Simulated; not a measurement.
# Fe2Se2, PBE: a self-consistent calculation at fixed positions

Program: an electronic-structure code (development build), plane waves with its own PAW datasets. The cell is strained, with displaced atoms. It was generated, and needn't be a real material.

## Input

Lengths are in Å, energies in eV and positions fractional. Keys for the starting density, mixing and convergence are left out.

```yaml
crystal:
  lattice:
    - [3.929292, -0.006793, 0.008707]
    - [-0.006793, 3.921602, 0.013476]
    - [0.012741, 0.019721, 5.613947]
  atoms:
    - { symbol: Fe, position: [0.002629, 0.022795, 0.00179] }
    - { symbol: Fe, position: [0.476148, 0.480556, 0.98786] }
    - { symbol: Se, position: [0.98567, 0.490188, 0.254471] }
    - { symbol: Se, position: [0.527804, 0.991081, 0.73675] }
kpoints:
  mp_grid: { grid: [5, 5, 3], shift: [0.0, 0.5, 0.0] }
magnetization:
  spin_polarized: false
scf:
  occupations: { method: fermi_dirac }
  lower_state_search: "off"
hamiltonian:
  pseudopotentials: { kind: paw }
  xc: pbe
basis:
  ecutwfc: 420
```

## Result

- Free energy: -19899.3973 eV per cell, -4974.8493 eV per atom (its zero depends on the PAW datasets)
- Energy extrapolated to zero smearing: -19899.3307 eV per cell
- Valence electrons: 64
- k-points at the start of the run: 38
- Spin: not polarised

Electrons near each atom are the smooth valence density's integral over a sphere (radii in Å: Fe 1.40, Se 1.40). The spheres may overlap, only waves up to 11 Å⁻¹ are summed, and the values aren't ionic charges.

| Atom | Electrons |
|---|---|
| Fe 1 | 15.71 |
| Fe 2 | 15.69 |
| Se 3 | 15.05 |
| Se 4 | 15.05 |

Long-wave Fourier components of the smooth valence density, as the integral over the cell of the density times exp(-iG·r), in electrons:

| h k l | d, Å | Re | Im |
|---|---|---|---|
| 0 0 1 | 5.614 | 27.1 | 0.89 |
| 1 0 0 | 3.929 | 0.28 | 1.14 |
| 0 1 0 | 3.921 | -0.03 | -3.53 |
| 1 0 1 | 3.226 | -0.03 | -25.5 |
| 0 1 1 | 3.225 | -1.86 | 18.3 |
| 1 0 -1 | 3.212 | 1.58 | 21.2 |
| 0 1 -1 | 3.204 | 0.61 | -24.6 |
| 0 0 2 | 2.807 | 1.23 | 0.28 |
| 1 -1 0 | 2.780 | 1.39 | 3.77 |
| 1 1 0 | 2.771 | 0.85 | 0.86 |
| 1 -1 -1 | 2.493 | 23.6 | 0.48 |
| 1 1 1 | 2.493 | 18.0 | 1.67 |
| 1 -1 1 | 2.490 | 18.7 | 2.34 |
| 1 1 -1 | 2.477 | 23.4 | 0.43 |

This state isn't known to be the ground state. Spin polarisation was switched off, and a magnetic state may lie much lower.
